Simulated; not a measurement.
# W6K2Al6, a composed functional: a self-consistent calculation at fixed positions

Program: an electronic-structure code (development build), plane waves with its own PAW datasets. The cell is a known structure type with other elements put in, at an estimated volume. It was generated, and needn't be a real material.

## Input

Lengths are in Å, energies in eV and positions fractional. Keys for the starting density, mixing and convergence are left out.

```yaml
crystal:
  lattice:
    - [3.876463, 0.0, 0.0]
    - [-1.938231, 3.357121, 0.0]
    - [0.0, 0.0, 19.383469]
  atoms:
    - { symbol: W, position: [0.3333, 0.6667, 0.25] }
    - { symbol: W, position: [0.6666, 0.3333, 0.75] }
    - { symbol: W, position: [0.3333, 0.6667, 0.5876] }
    - { symbol: W, position: [0.6666, 0.3333, 0.0876] }
    - { symbol: W, position: [0.3333, 0.6667, 0.9124] }
    - { symbol: W, position: [0.6667, 0.3334, 0.4124] }
    - { symbol: K, position: [0.0, 0.0, 0.0] }
    - { symbol: K, position: [0.0, 0.0, 0.5] }
    - { symbol: Al, position: [0.3333, 0.6667, 0.1293] }
    - { symbol: Al, position: [0.6666, 0.3333, 0.6293] }
    - { symbol: Al, position: [0.3333, 0.6667, 0.3707] }
    - { symbol: Al, position: [0.6667, 0.3334, 0.8707] }
    - { symbol: Al, position: [0.3333, 0.6667, 0.75] }
    - { symbol: Al, position: [0.6666, 0.3333, 0.25] }
kpoints:
  mp_grid: { grid: [5, 5, 1], shift: [0.0, 0.0, 0.0] }
magnetization:
  spin_polarized: false
scf:
  occupations: { method: methfessel_paxton, width: 0.0738 }
  lower_state_search: "off"
hamiltonian:
  pseudopotentials: { kind: paw }
  xc: { exchange: b88, correlation: pbe }
basis:
  ecutwfc: 420
```

## Result

- Free energy: -68818.6255 eV per cell, -4915.6161 eV per atom (its zero depends on the PAW datasets)
- Energy extrapolated to zero smearing: -68818.6238 eV per cell
- Valence electrons: 120
- k-points at the start of the run: 13
- Spin: not polarised

Electrons near each atom are the smooth valence density's integral over a sphere (radii in Å: W 1.40, K 1.40, Al 1.40). The spheres may overlap, only waves up to 11 Å⁻¹ are summed, and the values aren't ionic charges.

| Atom | Electrons |
|---|---|
| W 1 | 13.05 |
| W 2 | 13.05 |
| W 3 | 12.55 |
| W 4 | 12.55 |
| W 5 | 12.55 |
| W 6 | 12.55 |
| K 7 | 8.34 |
| K 8 | 8.34 |
| Al 9 | 3.05 |
| Al 10 | 3.05 |
| Al 11 | 3.05 |
| Al 12 | 3.05 |
| Al 13 | 3.17 |
| Al 14 | 3.17 |

Long-wave Fourier components of the smooth valence density, as its integral over the cell times exp(-iG·r), in electrons:

| h k l | d, Å | Re | Im |
|---|---|---|---|
| 0 0 2 | 9.692 | 8.41 | 0.00 |
| 0 0 4 | 4.846 | 6.58 | 0.00 |
| 0 1 0 | 3.357 | -16.1 | 0.00 |
| 1 0 0 | 3.357 | -16.1 | -0.01 |
| 1 -1 0 | 3.357 | -16.1 | -0.01 |
| 0 1 1 | 3.308 | 0.18 | 0.00 |
| 0 1 -1 | 3.308 | -0.18 | 0.00 |
| 1 0 1 | 3.308 | -0.18 | 0.00 |
| 1 0 -1 | 3.308 | 0.17 | 0.00 |
| 1 -1 1 | 3.308 | 0.18 | 0.00 |
| 1 -1 -1 | 3.308 | -0.18 | 0.00 |
| 0 0 6 | 3.231 | -38.2 | 0.00 |
| 0 1 2 | 3.172 | 12.1 | 0.00 |
| 0 1 -2 | 3.172 | 12.1 | 0.01 |

This state isn't known to be the ground state.
